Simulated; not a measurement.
# Mo2O8Br2Fe2, PBE: a self-consistent calculation at fixed positions

Program: an electronic-structure code (development build), plane waves with its own PAW datasets. The cell is a known structure type with other elements put in, then strained and with its atoms displaced. It was generated, and needn't be a real material.

## Input

Lengths are in Å, energies in eV and positions fractional. Keys for the starting density, mixing and convergence are left out.

```yaml
crystal:
  lattice:
    - [6.810916, -0.008405, -0.042748]
    - [-0.008405, 6.859125, 0.014255]
    - [-0.032541, 0.010852, 5.238205]
  atoms:
    - { symbol: Mo, position: [0.75867, 0.253794, 0.011612] }
    - { symbol: Mo, position: [0.253108, 0.75553, 0.990246] }
    - { symbol: O, position: [0.246621, 0.958723, 0.17873] }
    - { symbol: O, position: [0.542522, 0.24628, 0.190092] }
    - { symbol: O, position: [0.239064, 0.539072, 0.200748] }
    - { symbol: O, position: [0.959971, 0.259242, 0.210628] }
    - { symbol: O, position: [0.754171, 0.045056, 0.796676] }
    - { symbol: O, position: [0.051069, 0.755175, 0.776749] }
    - { symbol: O, position: [0.757847, 0.449659, 0.787238] }
    - { symbol: O, position: [0.456265, 0.760594, 0.769932] }
    - { symbol: Br, position: [0.250884, 0.254207, 0.719401] }
    - { symbol: Br, position: [0.747753, 0.733899, 0.275022] }
    - { symbol: Fe, position: [0.250884, 0.261796, 0.26141] }
    - { symbol: Fe, position: [0.759399, 0.752647, 0.734674] }
kpoints:
  mp_grid: { grid: [3, 3, 4], shift: [0.0, 0.0, 0.5] }
magnetization:
  spin_polarized: false
scf:
  occupations: { method: fermi_dirac }
  lower_state_search: "off"
hamiltonian:
  pseudopotentials: { kind: paw }
  xc: pbe
basis:
  ecutwfc: 420
```

## Result

- Free energy: -28976.4594 eV per cell, -2069.7471 eV per atom (its zero depends on the PAW datasets)
- Energy extrapolated to zero smearing: -28976.1715 eV per cell
- Valence electrons: 122
- k-points at the start of the run: 18
- Spin: not polarised

Electrons near each atom are the smooth valence density's integral over a sphere (radii in Å: Mo 1.40, O 0.95, Br 1.40, Fe 1.40). The spheres may overlap, only waves up to 11 Å⁻¹ are summed, and the values aren't ionic charges.

| Atom | Electrons |
|---|---|
| Mo 1 | 14.39 |
| Mo 2 | 14.23 |
| O 3 | 5.75 |
| O 4 | 5.72 |
| O 5 | 5.66 |
| O 6 | 5.78 |
| O 7 | 5.64 |
| O 8 | 5.71 |
| O 9 | 5.67 |
| O 10 | 5.64 |
| Br 11 | 6.03 |
| Br 12 | 6.03 |
| Fe 13 | 15.68 |
| Fe 14 | 15.53 |

Long-wave Fourier components of the smooth valence density, as its integral over the cell times exp(-iG·r), in electrons:

| h k l | d, Å | Re | Im |
|---|---|---|---|
| 0 1 0 | 6.859 | -1.07 | -0.52 |
| 1 0 0 | 6.811 | 1.95 | -0.44 |
| 0 0 1 | 5.238 | 29.3 | 0.72 |
| 1 -1 0 | 4.839 | 3.20 | 0.16 |
| 1 1 0 | 4.827 | -5.15 | 0.13 |
| 1 0 -1 | 4.177 | 30.1 | -1.35 |
| 0 1 1 | 4.171 | -31.9 | 0.86 |
| 0 1 -1 | 4.155 | 34.4 | -4.15 |
| 1 0 1 | 4.127 | -29.7 | -0.47 |
| 1 -1 -1 | 3.575 | -25.0 | -0.39 |
| 1 1 -1 | 3.560 | 23.3 | -2.08 |
| 1 1 1 | 3.539 | 23.2 | 0.40 |
| 1 -1 1 | 3.534 | -22.3 | -1.56 |
| 0 2 0 | 3.429 | -50.3 | 4.32 |

This state isn't known to be the ground state.
